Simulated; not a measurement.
# YV3B, a composed functional: a self-consistent calculation at fixed positions

Program: an electronic-structure code (development build), plane waves with its own PAW datasets. The cell is a known structure type with other elements put in, at an estimated volume. It was generated, and needn't be a real material.

## Input

Lengths are in Å, energies in eV and positions fractional. Keys for the starting density, mixing and convergence are left out.

```yaml
crystal:
  lattice:
    - [4.21493658, 0.0, 0.0]
    - [0.0, 4.21493658, 0.0]
    - [0.0, 0.0, 4.21493658]
  atoms:
    - { symbol: "Y", position: [0.0, 0.0, 0.0] }
    - { symbol: V, position: [0.0, 0.5, 0.5] }
    - { symbol: V, position: [0.5, 0.0, 0.5] }
    - { symbol: V, position: [0.5, 0.5, 0.0] }
    - { symbol: B, position: [0.5, 0.5, 0.5] }
kpoints:
  mp_grid: { grid: [4, 4, 4], shift: [0.0, 0.0, 0.0] }
magnetization:
  spin_polarized: false
scf:
  occupations: { method: fermi_dirac }
  lower_state_search: "off"
hamiltonian:
  pseudopotentials: { kind: paw }
  xc: { exchange: r2scan, correlation: pbesol }
basis:
  ecutwfc: 500
```

## Result

- Free energy: -12784.2249 eV per cell, -2556.8450 eV per atom (its zero depends on the PAW datasets)
- Energy extrapolated to zero smearing: -12784.1163 eV per cell
- Valence electrons: 53
- k-points at the start of the run: 10
- Spin: not polarised

Electrons near each atom are the smooth valence density's integral over a sphere (radii in Å: Y 1.40, V 1.40, B 1.15). The spheres may overlap, only waves up to 11 Å⁻¹ are summed, and the values aren't ionic charges.

| Atom | Electrons |
|---|---|
| Y 1 | 9.12 |
| V 2 | 12.33 |
| V 3 | 12.33 |
| V 4 | 12.33 |
| B 5 | 3.34 |

Long-wave Fourier components of the smooth valence density, as its integral over the cell times exp(-iG·r), in electrons:

| h k l | d, Å | Re | Im |
|---|---|---|---|
| 0 0 1 | 4.215 | -5.03 | 0.00 |
| 0 1 0 | 4.215 | -5.03 | 0.00 |
| 1 0 0 | 4.215 | -5.03 | 0.00 |
| 0 1 1 | 2.980 | -1.54 | 0.00 |
| 0 1 -1 | 2.980 | -1.54 | 0.00 |
| 1 0 1 | 2.980 | -1.54 | 0.00 |
| 1 0 -1 | 2.980 | -1.54 | 0.00 |
| 1 1 0 | 2.980 | -1.54 | 0.00 |
| 1 -1 0 | 2.980 | -1.54 | 0.00 |
| 1 1 1 | 2.433 | 23.8 | 0.00 |
| 1 1 -1 | 2.433 | 23.8 | 0.00 |
| 1 -1 1 | 2.433 | 23.8 | 0.00 |
| 1 -1 -1 | 2.433 | 23.8 | 0.00 |
| 0 0 2 | 2.107 | 21.8 | 0.00 |

This state isn't known to be the ground state.
